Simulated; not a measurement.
# Pb2Rb2Fe2, PBE: a self-consistent calculation at fixed positions

Program: an electronic-structure code (development build), plane waves with its own PAW datasets. The cell is a known structure type with other elements put in, at an estimated volume. It was generated, and needn't be a real material.

## Input

Lengths are in Å, energies in eV and positions fractional. Keys for the starting density, mixing and convergence are left out.

```yaml
crystal:
  lattice:
    - [4.805389, 0.0, 0.0]
    - [0.0, 4.805389, 0.0]
    - [0.0, 0.0, 8.594041]
  atoms:
    - { symbol: Pb, position: [0.0, 0.5, 0.178] }
    - { symbol: Pb, position: [0.5, 0.0, 0.822] }
    - { symbol: Rb, position: [0.0, 0.5, 0.646] }
    - { symbol: Rb, position: [0.5, 0.0, 0.354] }
    - { symbol: Fe, position: [0.0, 0.0, 0.0] }
    - { symbol: Fe, position: [0.5, 0.5, 0.0] }
kpoints:
  mp_grid: { grid: [4, 4, 2], shift: [0.0, 0.0, 0.0] }
magnetization:
  spin_polarized: false
scf:
  occupations: { method: gaussian, width: 0.2344 }
  lower_state_search: "off"
hamiltonian:
  pseudopotentials: { kind: paw }
  xc: pbe
basis:
  ecutwfc: 420
```

## Result

- Free energy: -39304.4816 eV per cell, -6550.7469 eV per atom (its zero depends on the PAW datasets)
- Energy extrapolated to zero smearing: -39304.2880 eV per cell
- Valence electrons: 78
- k-points at the start of the run: 12
- Spin: not polarised

Electrons near each atom are the smooth valence density's integral over a sphere (radii in Å: Pb 1.40, Rb 1.40, Fe 1.40). The spheres may overlap, only waves up to 11 Å⁻¹ are summed, and the values aren't ionic charges.

| Atom | Electrons |
|---|---|
| Pb 1 | 12.09 |
| Pb 2 | 12.09 |
| Rb 3 | 7.47 |
| Rb 4 | 7.47 |
| Fe 5 | 15.15 |
| Fe 6 | 15.15 |

Long-wave Fourier components of the smooth valence density, as its integral over the cell times exp(-iG·r), in electrons:

| h k l | d, Å | Re | Im |
|---|---|---|---|
| 0 0 1 | 8.594 | 32.3 | 0.00 |
| 0 0 2 | 4.297 | 11.0 | 0.00 |
| 0 1 1 | 4.194 | 0.00 | 8.71 |
| 0 1 -1 | 4.194 | 0.00 | -8.71 |
| 1 0 1 | 4.194 | 0.00 | -8.71 |
| 1 0 -1 | 4.194 | 0.00 | 8.71 |
| 1 1 0 | 3.398 | -2.22 | 0.00 |
| 1 -1 0 | 3.398 | -2.22 | 0.00 |
| 0 1 2 | 3.203 | 0.00 | 21.1 |
| 0 1 -2 | 3.203 | 0.00 | -21.1 |
| 1 0 2 | 3.203 | 0.00 | -21.1 |
| 1 0 -2 | 3.203 | 0.00 | 21.1 |
| 1 1 1 | 3.160 | 22.1 | 0.00 |
| 1 1 -1 | 3.160 | 22.1 | 0.00 |

This state isn't known to be the ground state.
